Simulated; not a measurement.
# Cu2P2Ce4, PBE +U: a self-consistent calculation at fixed positions

Program: an electronic-structure code (development build), plane waves with its own PAW datasets. The cell is a known structure type with other elements put in, at an estimated volume. It was generated, and needn't be a real material.

## Input

Lengths are in Å, energies in eV and positions fractional. Keys for the starting density, mixing and convergence are left out.

```yaml
crystal:
  lattice:
    - [4.6964606, 3.78100246, 0.0]
    - [4.6964606, -3.78100246, 0.0]
    - [0.0, 0.0, -5.74192443]
  atoms:
    - { symbol: Cu, position: [0.5, 0.5, 0.0], spin: 1.0 }
    - { symbol: Cu, position: [0.5, 0.5, 0.5], spin: 1.0 }
    - { symbol: P, position: [0.2405, 0.7595, 0.75] }
    - { symbol: P, position: [0.7595, 0.2405, 0.25] }
    - { symbol: Ce, position: [0.6861, 0.9685, 0.75], spin: 1.0 }
    - { symbol: Ce, position: [0.3139, 0.0315, 0.25], spin: 1.0 }
    - { symbol: Ce, position: [0.9685, 0.6861, 0.25], spin: 1.0 }
    - { symbol: Ce, position: [0.0315, 0.3139, 0.75], spin: 1.0 }
kpoints:
  mp_grid: { grid: [3, 3, 3], shift: [0.5, 0.5, 0.5] }
magnetization:
  spin_polarized: true
scf:
  occupations: { method: fermi_dirac, width: 0.0199 }
hamiltonian:
  pseudopotentials: { kind: paw }
  xc: pbe
  hubbard:
    projectors: atomic
    sites:
      - { species: Ce, l: f, u_eff: 3.36 }
      - { species: Cu, l: d, u_eff: 4.42 }
basis:
  ecutwfc: 420
```

## Result

- Free energy: -41064.2229 eV per cell, -5133.0279 eV per atom (its zero depends on the PAW datasets)
- Energy extrapolated to zero smearing: -41064.2188 eV per cell
- Valence electrons: 96
- k-points at the start of the run: 8
- Spin: collinear
- Total spin moment of the cell: about 4.5 μB

Electrons near each atom are the smooth valence density's integral over a sphere (radii in Å: Cu 1.40, P 1.39, Ce 1.40). The spheres may overlap, only waves up to 11 Å⁻¹ are summed, and the values aren't ionic charges. The spin moments are the program's own, from other spheres that don't overlap.

| Atom | Electrons | Spin moment, μB |
|---|---|---|
| Cu 1 | 18.44 | 0.00 |
| Cu 2 | 18.44 | 0.00 |
| P 3 | 4.38 | -0.01 |
| P 4 | 4.38 | -0.01 |
| Ce 5 | 9.33 | 1.05 |
| Ce 6 | 9.33 | 1.05 |
| Ce 7 | 9.33 | 1.05 |
| Ce 8 | 9.33 | 1.05 |

Long-wave Fourier components of the smooth valence density, as its integral over the cell times exp(-iG·r), in electrons:

| h k l | d, Å | Re | Im |
|---|---|---|---|
| 0 1 0 | 5.890 | -24.1 | 0.00 |
| 1 0 0 | 5.890 | -24.1 | 0.00 |
| 1 1 0 | 4.697 | 22.9 | 0.00 |
| 0 1 1 | 4.112 | 4.08 | 0.00 |
| 0 1 -1 | 4.112 | -4.08 | 0.00 |
| 1 0 1 | 4.112 | -4.08 | 0.00 |
| 1 0 -1 | 4.112 | 4.08 | 0.00 |
| 1 -1 0 | 3.781 | 21.7 | 0.00 |
| 1 -1 1 | 3.158 | -18.7 | 0.00 |
| 1 -1 -1 | 3.158 | 18.7 | 0.00 |
| 0 2 0 | 2.945 | 27.6 | 0.00 |
| 2 0 0 | 2.945 | 27.6 | 0.00 |
| 1 2 0 | 2.893 | -39.1 | 0.00 |
| 2 1 0 | 2.893 | -39.1 | 0.00 |

This state isn't known to be the ground state. An open f shell has many self-consistent states, and a run often ends in a higher one.
